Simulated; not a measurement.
# RuMnF2, HSE06: a self-consistent calculation at fixed positions

Program: an electronic-structure code (development build), plane waves with its own PAW datasets. The cell is a known structure type with other elements put in, at an estimated volume. It was generated, and needn't be a real material.

## Input

Lengths are in Å, energies in eV and positions fractional. Keys for the starting density, mixing and convergence are left out.

```yaml
crystal:
  lattice:
    - [1.526933, 2.644725, 0.0]
    - [-1.526933, 2.644725, 0.0]
    - [0.0, -1.763147, 5.562228]
  atoms:
    - { symbol: Ru, position: [0.5, 0.5, 0.5] }
    - { symbol: Mn, position: [0.0, 0.0, 0.0] }
    - { symbol: F, position: [0.235, 0.235, 0.705] }
    - { symbol: F, position: [0.765, 0.765, 0.295] }
kpoints:
  mp_grid: { grid: [5, 5, 2], shift: [0, 0, 0] }
magnetization:
  spin_polarized: false
scf:
  occupations: { method: fermi_dirac, width: 0.0558 }
hamiltonian:
  pseudopotentials: { kind: paw }
  xc: hse06
basis:
  ecutwfc: 420
```

## Result

The hybrid ran on the mesh above. Its free energy and density were then corrected to a 7×7×3 mesh, by adding the change that a PBE run showed between the two meshes.

- Free energy: -11385.8835 eV per cell, -2846.4709 eV per atom (its zero depends on the PAW datasets)
- Valence electrons: 45
- k-points at the start of the run: 18
- Spin: not polarised

Electrons near each atom are the smooth valence density's integral over a sphere (radii in Å: Ru 1.40, Mn 1.40, F 0.96). The spheres may overlap, only waves up to 11 Å⁻¹ are summed, and the values aren't ionic charges.

| Atom | Electrons |
|---|---|
| Ru 1 | 15.30 |
| Mn 2 | 14.09 |
| F 3 | 6.80 |
| F 4 | 6.80 |

Long-wave Fourier components of the smooth valence density, as its integral over the cell times exp(-iG·r), in electrons:

| h k l | d, Å | Re | Im |
|---|---|---|---|
| 0 0 1 | 5.562 | -3.85 | 0.00 |
| 0 0 2 | 2.781 | 10.4 | 0.00 |
| 0 1 0 | 2.612 | 2.00 | 0.00 |
| 1 0 0 | 2.612 | 2.00 | 0.00 |
| 1 1 -1 | 2.612 | 1.99 | 0.00 |
| 0 1 -1 | 2.521 | 7.97 | 0.00 |
| 1 0 -1 | 2.521 | 7.97 | 0.00 |
| 1 1 0 | 2.521 | 7.96 | 0.00 |
| 1 0 1 | 2.234 | 23.4 | 0.00 |
| 1 1 -2 | 2.234 | 23.4 | 0.00 |
| 0 1 1 | 2.234 | 23.4 | 0.00 |
| 0 1 -2 | 2.073 | 5.45 | 0.00 |
| 1 0 -2 | 2.073 | 5.45 | 0.00 |
| 1 1 1 | 2.073 | 5.43 | 0.00 |

This state isn't known to be the ground state.
